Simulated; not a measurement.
# Pb2Pt2, PBEsol with spin-orbit coupling: a self-consistent calculation at fixed positions

Program: an electronic-structure code (development build), plane waves with its own PAW datasets. The cell matches entry 1539479 of the Crystallography Open Database, at 0.961 times its volume per atom.

## Input

Lengths are in Å, energies in eV and positions fractional. Keys for the starting density, mixing and convergence are left out.

```yaml
crystal:
  lattice:
    - [4.20319556, 0.0, 0.0]
    - [-2.10159778, 3.64007589, 0.0]
    - [0.0, 0.0, 5.39706097]
  atoms:
    - { symbol: Pb, position: [0.0, 0.0, 0.0] }
    - { symbol: Pb, position: [0.0, 0.0, 0.5] }
    - { symbol: Pt, position: [0.3333, 0.6667, 0.25] }
    - { symbol: Pt, position: [0.6666, 0.3333, 0.75] }
kpoints:
  mp_grid: { grid: [5, 5, 4], shift: [0.0, 0.0, 0.5] }
magnetization:
  noncollinear: true
  spin_orbit: true
scf:
  occupations: { method: gaussian, width: 0.082 }
hamiltonian:
  pseudopotentials: { kind: paw_fr }
  xc: pbesol
basis:
  ecutwfc: 420
```

## Result

- Free energy: -48418.5427 eV per cell, -12104.6357 eV per atom (its zero depends on the PAW datasets)
- Energy extrapolated to zero smearing: -48418.5376 eV per cell
- Valence electrons: 64
- k-points at the start of the run: 18
- Spin: spinor wavefunctions, with every site's spin moment under 0.01 μB

Electrons near each atom are the smooth valence density's integral over a sphere (radii in Å: Pb 1.40, Pt 1.40). The spheres may overlap, only waves up to 11 Å⁻¹ are summed, and the values aren't ionic charges.

| Atom | Electrons |
|---|---|
| Pb 1 | 12.38 |
| Pb 2 | 12.38 |
| Pt 3 | 17.01 |
| Pt 4 | 17.01 |

Long-wave Fourier components of the smooth valence density, as its integral over the cell times exp(-iG·r), in electrons:

| h k l | d, Å | Re | Im |
|---|---|---|---|
| 0 1 0 | 3.640 | 5.11 | 0.00 |
| 1 0 0 | 3.640 | 5.10 | 0.00 |
| 1 -1 0 | 3.640 | 5.10 | 0.00 |
| 0 1 1 | 3.018 | 18.9 | 0.00 |
| 0 1 -1 | 3.018 | -18.9 | 0.00 |
| 1 0 1 | 3.018 | -18.9 | -0.01 |
| 1 0 -1 | 3.018 | 18.9 | 0.01 |
| 1 -1 1 | 3.018 | 18.9 | 0.01 |
| 1 -1 -1 | 3.018 | -18.9 | -0.01 |
| 0 0 2 | 2.699 | -6.25 | 0.00 |
| 0 1 2 | 2.168 | 17.0 | 0.00 |
| 0 1 -2 | 2.168 | 17.0 | 0.00 |
| 1 0 2 | 2.168 | 17.0 | 0.00 |
| 1 0 -2 | 2.168 | 17.0 | 0.00 |

This state isn't known to be the ground state.
